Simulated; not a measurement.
# Rb2Sm2Zn2Te6, PBE: a self-consistent calculation at fixed positions

Program: an electronic-structure code (development build), plane waves with its own PAW datasets. The cell is a known structure type with other elements put in, then strained and with its atoms displaced. It was generated, and needn't be a real material.

## Input

Lengths are in Å, energies in eV and positions fractional. Keys for the starting density, mixing and convergence are left out.

```yaml
crystal:
  lattice:
    - [4.339986, -0.004569, -0.075826]
    - [2.178584, -7.98416, 0.00873]
    - [0.201194, 0.065824, -11.44931]
  atoms:
    - { symbol: Rb, position: [0.70937, 0.518744, 0.755681] }
    - { symbol: Rb, position: [0.24516, 0.500451, 0.259106] }
    - { symbol: Sm, position: [0.056314, 0.001441, 0.987377] }
    - { symbol: Sm, position: [0.052965, 0.002146, 0.50131] }
    - { symbol: Zn, position: [0.420934, 0.099901, 0.764913] }
    - { symbol: Zn, position: [0.60735, 0.925056, 0.230437] }
    - { symbol: Te, position: [0.330561, 0.231019, 0.952316] }
    - { symbol: Te, position: [0.624501, 0.761284, 0.421168] }
    - { symbol: Te, position: [0.618976, 0.736527, 0.058543] }
    - { symbol: Te, position: [0.306736, 0.259701, 0.5486] }
    - { symbol: Te, position: [0.075545, 0.871439, 0.747664] }
    - { symbol: Te, position: [0.968403, 0.135874, 0.258626] }
kpoints:
  mp_grid: { grid: [4, 3, 2], shift: [0.5, 0.0, 0.5] }
magnetization:
  spin_polarized: false
scf:
  occupations: { method: fermi_dirac }
  lower_state_search: "off"
hamiltonian:
  pseudopotentials: { kind: paw }
  xc: pbe
basis:
  ecutwfc: 420
```

## Result

- Free energy: -71542.6470 eV per cell, -5961.8872 eV per atom (its zero depends on the PAW datasets)
- Energy extrapolated to zero smearing: -71541.8233 eV per cell
- Valence electrons: 170
- k-points at the start of the run: 12
- Spin: not polarised

Electrons near each atom are the smooth valence density's integral over a sphere (radii in Å: Rb 1.40, Sm 1.40, Zn 1.40, Te 1.40). The spheres may overlap, only waves up to 11 Å⁻¹ are summed, and the values aren't ionic charges.

| Atom | Electrons |
|---|---|
| Rb 1 | 7.44 |
| Rb 2 | 7.47 |
| Sm 3 | 13.92 |
| Sm 4 | 13.83 |
| Zn 5 | 11.31 |
| Zn 6 | 11.33 |
| Te 7 | 14.42 |
| Te 8 | 14.28 |
| Te 9 | 14.23 |
| Te 10 | 14.22 |
| Te 11 | 14.24 |
| Te 12 | 14.21 |

Long-wave Fourier components of the smooth valence density, as its integral over the cell times exp(-iG·r), in electrons:

| h k l | d, Å | Re | Im |
|---|---|---|---|
| 0 0 1 | 11.444 | 2.05 | -2.33 |
| 0 1 0 | 7.981 | 52.7 | -1.25 |
| 0 1 -1 | 6.582 | -7.90 | 0.26 |
| 0 1 1 | 6.511 | 11.8 | 2.43 |
| 0 0 2 | 5.722 | 4.31 | 5.72 |
| 0 1 -2 | 4.676 | 1.45 | -7.01 |
| 0 1 2 | 4.625 | 3.75 | -0.38 |
| 1 1 0 | 4.189 | -15.1 | -15.9 |
| 1 0 0 | 4.184 | -1.22 | -14.6 |
| 0 2 0 | 3.991 | -6.61 | -4.73 |
| 1 0 1 | 3.977 | 15.7 | 2.82 |
| 1 1 1 | 3.973 | -10.3 | 1.66 |
| 1 1 -1 | 3.895 | 6.50 | -5.82 |
| 1 0 -1 | 3.883 | -25.1 | -0.05 |

This state isn't known to be the ground state.
